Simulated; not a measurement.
# IYbSn2F4, PBE: a self-consistent calculation at fixed positions

Program: an electronic-structure code (development build), plane waves with its own PAW datasets. The cell is a known structure type with other elements put in, then strained and with its atoms displaced. It was generated, and needn't be a real material.

## Input

Lengths are in Å, energies in eV and positions fractional. Keys for the starting density, mixing and convergence are left out.

```yaml
crystal:
  lattice:
    - [3.93839, -0.024644, -0.016912]
    - [-0.024644, 3.879645, -0.026243]
    - [-0.041672, -0.064663, 10.04382]
  atoms:
    - { symbol: I, position: [0.015925, 0.020848, 0.50514] }
    - { symbol: Yb, position: [0.026813, 0.030176, 0.002067] }
    - { symbol: Sn, position: [0.503755, 0.529565, 0.753467] }
    - { symbol: Sn, position: [0.509097, 0.515013, 0.259648] }
    - { symbol: F, position: [0.493704, 0.030511, 0.860478] }
    - { symbol: F, position: [0.015493, 0.474087, 0.870951] }
    - { symbol: F, position: [0.479092, 1.0e-06, 0.146495] }
    - { symbol: F, position: [0.01805, 0.453334, 0.150433] }
kpoints:
  mp_grid: { grid: [5, 5, 2], shift: [0.0, 0.0, 0.5] }
magnetization:
  spin_polarized: false
scf:
  occupations: { method: fermi_dirac }
  lower_state_search: "off"
hamiltonian:
  pseudopotentials: { kind: paw }
  xc: pbe
basis:
  ecutwfc: 420
```

## Result

- Free energy: -36593.8683 eV per cell, -4574.2335 eV per atom (its zero depends on the PAW datasets)
- Energy extrapolated to zero smearing: -36593.8001 eV per cell
- Valence electrons: 97
- k-points at the start of the run: 25
- Spin: not polarised

Electrons near each atom are the smooth valence density's integral over a sphere (radii in Å: I 1.40, Yb 1.40, Sn 1.40, F 0.96). The spheres may overlap, only waves up to 11 Å⁻¹ are summed, and the values aren't ionic charges.

| Atom | Electrons |
|---|---|
| I 1 | 15.06 |
| Yb 2 | 22.22 |
| Sn 3 | 12.11 |
| Sn 4 | 12.10 |
| F 5 | 6.76 |
| F 6 | 6.76 |
| F 7 | 6.75 |
| F 8 | 6.76 |

Long-wave Fourier components of the smooth valence density, as its integral over the cell times exp(-iG·r), in electrons:

| h k l | d, Å | Re | Im |
|---|---|---|---|
| 0 0 1 | 10.043 | 23.4 | -0.53 |
| 0 0 2 | 5.021 | 7.19 | 0.81 |
| 1 0 0 | 3.938 | 11.2 | -5.90 |
| 0 1 0 | 3.879 | 11.4 | -6.30 |
| 1 0 -1 | 3.677 | 7.12 | -3.09 |
| 1 0 1 | 3.656 | 6.61 | -3.58 |
| 0 1 -1 | 3.635 | 7.30 | -4.67 |
| 0 1 1 | 3.603 | 5.94 | -3.97 |
| 0 0 3 | 3.348 | -12.4 | 2.92 |
| 1 0 -2 | 3.112 | 44.8 | -1.76 |
| 0 1 -2 | 3.090 | 42.5 | -3.23 |
| 1 0 2 | 3.086 | 43.1 | -6.41 |
| 0 1 2 | 3.050 | 42.3 | -8.87 |
| 1 -1 0 | 2.781 | 20.2 | 3.66 |

This state isn't known to be the ground state.
